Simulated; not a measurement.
# Cs2N2O6, r2SCAN: a self-consistent calculation at fixed positions

Program: an electronic-structure code (development build), plane waves with its own PAW datasets. The cell is strained, with displaced atoms. It was generated, and needn't be a real material. It carries a charge of +1 e.

## Input

Lengths are in Å, energies in eV and positions fractional. Keys for the starting density, mixing and convergence are left out.

```yaml
crystal:
  lattice:
    - [5.812017, -0.079547, 0.028116]
    - [-0.070089, 5.0319, 0.069116]
    - [0.023978, 0.066899, 4.919965]
  atoms:
    - { symbol: Cs, position: [0.005082, 0.501273, 0.585226] }
    - { symbol: Cs, position: [0.479364, 0.003404, 0.415236] }
    - { symbol: "N", position: [0.984871, 0.01337, 0.001279] }
    - { symbol: "N", position: [0.497206, 0.512575, 0.01467] }
    - { symbol: O, position: [0.171054, 0.004011, 0.884056] }
    - { symbol: O, position: [0.838868, 0.000921, 0.873099] }
    - { symbol: O, position: [0.672557, 0.494173, 0.12913] }
    - { symbol: O, position: [0.3246, 0.495993, 0.080918] }
    - { symbol: O, position: [0.002781, 0.997975, 0.267943] }
    - { symbol: O, position: [0.501699, 0.496427, 0.762069] }
kpoints:
  mp_grid: { grid: [3, 4, 4], shift: [0.5, 0.0, 0.0] }
magnetization:
  spin_polarized: false
scf:
  occupations: { method: fermi_dirac, width: 0.0302 }
  lower_state_search: "off"
hamiltonian:
  pseudopotentials: { kind: paw }
  xc: r2scan
total_charge: 1
basis:
  ecutwfc: 500
```

## Result

- Free energy: -15547.7481 eV per cell, -1554.7748 eV per atom (its zero depends on the PAW datasets)
- Energy extrapolated to zero smearing: -15547.7262 eV per cell
- Valence electrons: 63
- k-points at the start of the run: 26
- Spin: not polarised

Electrons near each atom are the smooth valence density's integral over a sphere (radii in Å: Cs 1.40, N 1.02, O 0.95). The spheres may overlap, only waves up to 11 Å⁻¹ are summed, and the values aren't ionic charges.

| Atom | Electrons |
|---|---|
| Cs 1 | 6.69 |
| Cs 2 | 6.69 |
| N 3 | 7.51 |
| N 4 | 8.02 |
| O 5 | 6.05 |
| O 6 | 6.46 |
| O 7 | 6.16 |
| O 8 | 6.51 |
| O 9 | 5.84 |
| O 10 | 5.99 |

Long-wave Fourier components of the smooth valence density, as the integral over the cell of the density times exp(-iG·r), in electrons:

| h k l | d, Å | Re | Im |
|---|---|---|---|
| 1 0 0 | 5.810 | 0.54 | -0.99 |
| 0 1 0 | 5.029 | 0.03 | -0.66 |
| 0 0 1 | 4.918 | 13.7 | 0.55 |
| 1 -1 0 | 3.856 | 17.6 | -0.19 |
| 1 0 1 | 3.773 | -0.30 | 0.71 |
| 1 1 0 | 3.751 | 17.5 | -0.53 |
| 1 0 -1 | 3.735 | -1.52 | -1.27 |
| 0 1 1 | 3.566 | -1.39 | -1.29 |
| 0 1 -1 | 3.469 | -1.48 | 0.51 |
| 1 -1 -1 | 3.056 | 18.7 | 1.12 |
| 1 1 1 | 3.023 | 15.9 | 0.77 |
| 1 -1 1 | 3.014 | 15.7 | 1.91 |
| 1 1 -1 | 2.944 | 17.8 | 0.33 |
| 2 0 0 | 2.905 | 10.2 | 1.01 |

This state isn't known to be the ground state.
